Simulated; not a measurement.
# Ge2Cu3Ce3, r2SCAN: a self-consistent calculation at fixed positions

Program: an electronic-structure code (development build), plane waves with its own PAW datasets. The cell is a known structure type with other elements put in, then strained and with its atoms displaced. It was generated, and needn't be a real material.

## Input

Lengths are in Å, energies in eV and positions fractional. Keys for the starting density, mixing and convergence are left out.

```yaml
crystal:
  lattice:
    - [2.76106, 4.84619, 0.001559]
    - [-2.805783, 4.872011, -0.073098]
    - [0.101616, -3.28737, 6.387725]
  atoms:
    - { symbol: Ge, position: [0.739901, 0.728709, 0.22494] }
    - { symbol: Ge, position: [0.259721, 0.245733, 0.764726] }
    - { symbol: Cu, position: [0.508582, 0.498924, 0.998886] }
    - { symbol: Cu, position: [0.007848, 0.493271, 1.3e-05] }
    - { symbol: Cu, position: [0.504221, 0.003142, 0.994575] }
    - { symbol: Ce, position: [0.503051, 0.503462, 0.502141] }
    - { symbol: Ce, position: [0.093108, 0.094617, 0.277585] }
    - { symbol: Ce, position: [0.896315, 0.911578, 0.719973] }
kpoints:
  mp_grid: { grid: [4, 4, 3], shift: [0.5, 0.0, 0.0] }
magnetization:
  spin_polarized: false
scf:
  occupations: { method: fermi_dirac }
  lower_state_search: standard
hamiltonian:
  pseudopotentials: { kind: paw }
  xc: r2scan
basis:
  ecutwfc: 500
```

## Result

- Free energy: -48269.3890 eV per cell, -6033.6736 eV per atom (its zero depends on the PAW datasets)
- Energy extrapolated to zero smearing: -48269.0267 eV per cell
- Valence electrons: 121
- k-points at the start of the run: 24
- Spin: not polarised

Electrons near each atom are the smooth valence density's integral over a sphere (radii in Å: Ge 1.40, Cu 1.40, Ce 1.40). The spheres may overlap, only waves up to 11 Å⁻¹ are summed, and the values aren't ionic charges.

| Atom | Electrons |
|---|---|
| Ge 1 | 13.56 |
| Ge 2 | 13.50 |
| Cu 3 | 18.99 |
| Cu 4 | 18.93 |
| Cu 5 | 18.81 |
| Ce 6 | 9.33 |
| Ce 7 | 9.30 |
| Ce 8 | 9.32 |

Long-wave Fourier components of the smooth valence density, as its integral over the cell times exp(-iG·r), in electrons:

| h k l | d, Å | Re | Im |
|---|---|---|---|
| 0 0 1 | 6.362 | 43.8 | 0.94 |
| 1 1 -1 | 4.725 | -11.6 | 0.86 |
| 1 0 0 | 4.683 | -13.4 | 1.11 |
| 0 1 0 | 4.665 | -12.8 | -1.35 |
| 0 1 -1 | 4.377 | -26.8 | -2.93 |
| 1 1 0 | 4.304 | -27.0 | -2.00 |
| 1 0 -1 | 4.268 | -26.3 | 2.03 |
| 1 1 -2 | 3.429 | 3.39 | 1.21 |
| 1 0 1 | 3.415 | 2.65 | 0.03 |
| 0 1 1 | 3.349 | 2.89 | 1.57 |
| 0 0 2 | 3.181 | 21.2 | -0.32 |
| 0 1 -2 | 3.045 | -32.1 | -1.59 |
| 1 1 1 | 2.980 | -32.2 | -0.78 |
| 1 0 -2 | 2.967 | -30.9 | 1.68 |

This state isn't known to be the ground state.
